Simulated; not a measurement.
# LaAg3, PBE: a self-consistent calculation at fixed positions

Program: an electronic-structure code (development build), plane waves with its own PAW datasets. The cell is a known structure type with other elements put in, at an estimated volume. It was generated, and needn't be a real material.

## Input

Lengths are in Å, energies in eV and positions fractional. Keys for the starting density, mixing and convergence are left out.

```yaml
crystal:
  lattice:
    - [4.489024, 0.0, 0.0]
    - [0.0, 4.489024, 0.0]
    - [0.0, 0.0, 4.489024]
  atoms:
    - { symbol: La, position: [0.0, 0.0, 0.0] }
    - { symbol: Ag, position: [0.0, 0.5, 0.5] }
    - { symbol: Ag, position: [0.5, 0.0, 0.5] }
    - { symbol: Ag, position: [0.5, 0.5, 0.0] }
kpoints:
  mp_grid: { grid: [4, 4, 4], shift: [0.5, 0.5, 0.5] }
magnetization:
  spin_polarized: false
scf:
  occupations: { method: fermi_dirac, width: 0.143 }
  lower_state_search: "off"
hamiltonian:
  pseudopotentials: { kind: paw }
  xc: pbe
basis:
  ecutwfc: 420
```

## Result

- Free energy: -29021.7676 eV per cell, -7255.4419 eV per atom (its zero depends on the PAW datasets)
- Energy extrapolated to zero smearing: -29021.6333 eV per cell
- Valence electrons: 68
- k-points at the start of the run: 4
- Spin: not polarised

Electrons near each atom are the smooth valence density's integral over a sphere (radii in Å: La 1.40, Ag 1.40). The spheres may overlap, only waves up to 11 Å⁻¹ are summed, and the values aren't ionic charges.

| Atom | Electrons |
|---|---|
| La 1 | 8.21 |
| Ag 2 | 18.04 |
| Ag 3 | 18.04 |
| Ag 4 | 18.04 |

Long-wave Fourier components of the smooth valence density, as its integral over the cell times exp(-iG·r), in electrons:

| h k l | d, Å | Re | Im |
|---|---|---|---|
| 0 0 1 | 4.489 | -9.05 | 0.00 |
| 0 1 0 | 4.489 | -9.05 | 0.00 |
| 1 0 0 | 4.489 | -9.05 | 0.00 |
| 0 1 1 | 3.174 | -8.76 | 0.00 |
| 0 1 -1 | 3.174 | -8.76 | 0.00 |
| 1 0 1 | 3.174 | -8.76 | 0.00 |
| 1 0 -1 | 3.174 | -8.76 | 0.00 |
| 1 1 0 | 3.174 | -8.76 | 0.00 |
| 1 -1 0 | 3.174 | -8.76 | 0.00 |
| 1 1 1 | 2.592 | 36.5 | 0.00 |
| 1 1 -1 | 2.592 | 36.5 | 0.00 |
| 1 -1 1 | 2.592 | 36.5 | 0.00 |
| 1 -1 -1 | 2.592 | 36.5 | 0.00 |
| 0 0 2 | 2.244 | 31.0 | 0.00 |

This state isn't known to be the ground state.
